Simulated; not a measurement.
# Pt2F4, PBE with spin-orbit coupling: a self-consistent calculation at fixed positions

Program: an electronic-structure code (development build), plane waves with its own PAW datasets. The cell is a known structure type with other elements put in, at an estimated volume. It was generated, and needn't be a real material.

## Input

Lengths are in Å, energies in eV and positions fractional. Keys for the starting density, mixing and convergence are left out.

```yaml
crystal:
  lattice:
    - [4.876905, 0.0, 0.0]
    - [0.0, 4.876905, 0.0]
    - [0.0, 0.0, 3.234278]
  atoms:
    - { symbol: Pt, position: [0.0, 0.0, 0.0] }
    - { symbol: Pt, position: [0.5, 0.5, 0.5] }
    - { symbol: F, position: [0.30356, 0.30356, 0.0] }
    - { symbol: F, position: [0.19644, 0.80356, 0.5] }
    - { symbol: F, position: [0.69644, 0.69644, 0.0] }
    - { symbol: F, position: [0.80356, 0.19644, 0.5] }
kpoints:
  mp_grid: { grid: [4, 4, 6], shift: [0.0, 0.0, 0.0] }
magnetization:
  noncollinear: true
  spin_orbit: true
scf:
  occupations: { method: methfessel_paxton, width: 0.037 }
hamiltonian:
  pseudopotentials: { kind: paw_fr }
  xc: pbe
basis:
  ecutwfc: 420
```

## Result

- Free energy: -28340.3034 eV per cell, -4723.3839 eV per atom (its zero depends on the PAW datasets)
- Energy extrapolated to zero smearing: -28340.3032 eV per cell
- Valence electrons: 64
- k-points at the start of the run: 24
- Spin: spinor wavefunctions, with every site's spin moment under 0.01 μB

Electrons near each atom are the smooth valence density's integral over a sphere (radii in Å: Pt 1.40, F 0.96). The spheres may overlap, only waves up to 11 Å⁻¹ are summed, and the values aren't ionic charges.

| Atom | Electrons |
|---|---|
| Pt 1 | 17.00 |
| Pt 2 | 17.00 |
| F 3 | 6.72 |
| F 4 | 6.72 |
| F 5 | 6.72 |
| F 6 | 6.72 |

Long-wave Fourier components of the smooth valence density, as its integral over the cell times exp(-iG·r), in electrons:

| h k l | d, Å | Re | Im |
|---|---|---|---|
| 1 1 0 | 3.449 | 26.6 | 0.00 |
| 1 -1 0 | 3.449 | 26.6 | 0.00 |
| 0 1 1 | 2.695 | 12.8 | 0.00 |
| 0 1 -1 | 2.695 | 12.8 | 0.00 |
| 1 0 1 | 2.695 | 12.8 | 0.00 |
| 1 0 -1 | 2.695 | 12.8 | 0.00 |
| 0 2 0 | 2.438 | 2.61 | 0.00 |
| 2 0 0 | 2.438 | 2.61 | 0.00 |
| 1 1 1 | 2.359 | -16.4 | 0.00 |
| 1 1 -1 | 2.359 | -16.4 | 0.00 |
| 1 -1 1 | 2.359 | 16.4 | 0.00 |
| 1 -1 -1 | 2.359 | 16.4 | 0.00 |
| 1 2 0 | 2.181 | 10.2 | 0.00 |
| 1 -2 0 | 2.181 | -10.2 | 0.00 |

This state isn't known to be the ground state.
